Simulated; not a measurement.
# Ag2La2Sb3As, r2SCAN: a self-consistent calculation at fixed positions

Program: an electronic-structure code (development build), plane waves with its own PAW datasets. The cell is a crystal's, with a point defect. It was generated, and needn't be a real material.

## Input

Lengths are in Å, energies in eV and positions fractional. Keys for the starting density, mixing and convergence are left out.

```yaml
crystal:
  lattice:
    - [4.381892, 0.00543, 0.060921]
    - [0.00543, 4.383089, -0.006798]
    - [0.150758, -0.016822, 10.707113]
  atoms:
    - { symbol: Ag, position: [0.784135, 0.297979, 0.011594] }
    - { symbol: Ag, position: [0.152956, 0.686362, 0.998854] }
    - { symbol: La, position: [0.15715, 0.326311, 0.758886] }
    - { symbol: La, position: [0.722302, 0.821695, 0.254827] }
    - { symbol: Sb, position: [0.225433, 0.274895, 0.375456] }
    - { symbol: As, position: [0.685669, 0.791757, 0.653204] }
    - { symbol: Sb, position: [0.693712, 0.248696, 0.490334] }
    - { symbol: Sb, position: [0.201003, 0.80854, 0.51642] }
kpoints:
  mp_grid: { grid: [4, 4, 2], shift: [0.0, 0.5, 0.0] }
magnetization:
  spin_polarized: false
scf:
  occupations: { method: fermi_dirac }
  lower_state_search: "off"
hamiltonian:
  pseudopotentials: { kind: paw }
  xc: r2scan
basis:
  ecutwfc: 500
```

## Result

- Free energy: -52094.0069 eV per cell, -6511.7509 eV per atom (its zero depends on the PAW datasets)
- Energy extrapolated to zero smearing: -52093.8970 eV per cell
- Valence electrons: 120
- k-points at the start of the run: 16
- Spin: not polarised

Electrons near each atom are the smooth valence density's integral over a sphere (radii in Å: Ag 1.40, La 1.40, Sb 1.40, As 1.40). The spheres may overlap, only waves up to 11 Å⁻¹ are summed, and the values aren't ionic charges.

| Atom | Electrons |
|---|---|
| Ag 1 | 18.14 |
| Ag 2 | 18.14 |
| La 3 | 8.18 |
| La 4 | 8.24 |
| Sb 5 | 13.66 |
| As 6 | 14.30 |
| Sb 7 | 13.62 |
| Sb 8 | 13.51 |

Long-wave Fourier components of the smooth valence density, as its integral over the cell times exp(-iG·r), in electrons:

| h k l | d, Å | Re | Im |
|---|---|---|---|
| 0 0 1 | 10.704 | -9.85 | 1.21 |
| 0 0 2 | 5.352 | 37.7 | -1.68 |
| 0 1 0 | 4.383 | -5.18 | -0.56 |
| 1 0 0 | 4.381 | 11.1 | 3.37 |
| 1 0 1 | 4.095 | 11.2 | 3.11 |
| 0 1 -1 | 4.061 | -5.81 | 1.89 |
| 0 1 1 | 4.052 | -24.4 | -0.03 |
| 1 0 -1 | 4.015 | 16.9 | 3.71 |
| 0 0 3 | 3.568 | 26.1 | -5.96 |
| 1 0 2 | 3.437 | 28.4 | 2.12 |
| 0 1 -2 | 3.396 | -27.3 | -0.56 |
| 0 1 2 | 3.386 | 13.7 | -9.24 |
| 1 0 -2 | 3.344 | -7.98 | -6.56 |
| 1 1 0 | 3.102 | 8.18 | 6.53 |

This state isn't known to be the ground state.
